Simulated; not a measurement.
# Rb2F8Au2, r2SCAN: a self-consistent calculation at fixed positions

Program: an electronic-structure code (development build), plane waves with its own PAW datasets. The cell is strained, with displaced atoms. It was generated, and needn't be a real material.

## Input

Lengths are in Å, energies in eV and positions fractional. Keys for the starting density, mixing and convergence are left out.

```yaml
crystal:
  lattice:
    - [0.033607, 6.16123, 0.013055]
    - [6.169139, 0.033607, 0.00995]
    - [3.091834, 3.084902, -5.868496]
  atoms:
    - { symbol: Rb, position: [0.257152, 0.246305, 0.489201] }
    - { symbol: Rb, position: [0.725178, 0.714767, 0.539034] }
    - { symbol: F, position: [0.807655, 0.286929, 0.763583] }
    - { symbol: F, position: [0.268683, 0.446181, 0.769592] }
    - { symbol: F, position: [0.433339, 0.951324, 0.783017] }
    - { symbol: F, position: [0.991191, 0.812302, 0.743349] }
    - { symbol: F, position: [0.731081, 0.563349, 0.214205] }
    - { symbol: F, position: [0.242383, 0.732648, 0.218969] }
    - { symbol: F, position: [0.029419, 0.240759, 0.216486] }
    - { symbol: F, position: [0.554386, 0.024576, 0.247885] }
    - { symbol: Au, position: [0.525559, 0.001399, 0.975984] }
    - { symbol: Au, position: [0.985378, 0.463672, 0.038017] }
kpoints:
  mp_grid: { grid: [4, 4, 3], shift: [0.5, 0.0, 0.5] }
magnetization:
  spin_polarized: false
scf:
  occupations: { method: fermi_dirac, width: 0.0899 }
  lower_state_search: "off"
hamiltonian:
  pseudopotentials: { kind: paw }
  xc: r2scan
basis:
  ecutwfc: 500
```

## Result

- Free energy: -39356.4426 eV per cell, -3279.7036 eV per atom (its zero depends on the PAW datasets)
- Energy extrapolated to zero smearing: -39356.4426 eV per cell
- Valence electrons: 112
- k-points at the start of the run: 24
- Spin: not polarised

Electrons near each atom are the smooth valence density's integral over a sphere (radii in Å: Rb 1.40, F 0.96, Au 1.40). The spheres may overlap, only waves up to 11 Å⁻¹ are summed, and the values aren't ionic charges.

| Atom | Electrons |
|---|---|
| Rb 1 | 7.49 |
| Rb 2 | 7.48 |
| F 3 | 6.69 |
| F 4 | 6.68 |
| F 5 | 6.75 |
| F 6 | 6.66 |
| F 7 | 6.76 |
| F 8 | 6.68 |
| F 9 | 7.20 |
| F 10 | 6.65 |
| Au 11 | 18.01 |
| Au 12 | 19.24 |

Long-wave Fourier components of the smooth valence density, as its integral over the cell times exp(-iG·r), in electrons:

| h k l | d, Å | Re | Im |
|---|---|---|---|
| 0 0 1 | 5.880 | 24.7 | 0.22 |
| 0 1 0 | 5.470 | 0.30 | -2.74 |
| 1 0 0 | 5.467 | 0.71 | 2.13 |
| 0 1 1 | 5.456 | 0.05 | 2.83 |
| 1 0 1 | 5.448 | 2.39 | -0.19 |
| 1 1 1 | 4.383 | -29.9 | 0.35 |
| 1 -1 0 | 4.336 | -31.7 | 5.53 |
| 1 1 0 | 3.523 | -35.3 | -7.08 |
| 1 1 2 | 3.505 | -38.2 | 0.11 |
| 1 -1 -1 | 3.491 | -38.7 | 2.21 |
| 1 -1 1 | 3.488 | -34.4 | 8.18 |
| 1 0 -1 | 3.314 | -1.03 | 5.07 |
| 0 1 -1 | 3.313 | 0.90 | -7.92 |
| 0 1 2 | 3.304 | 2.55 | 8.56 |

This state isn't known to be the ground state.
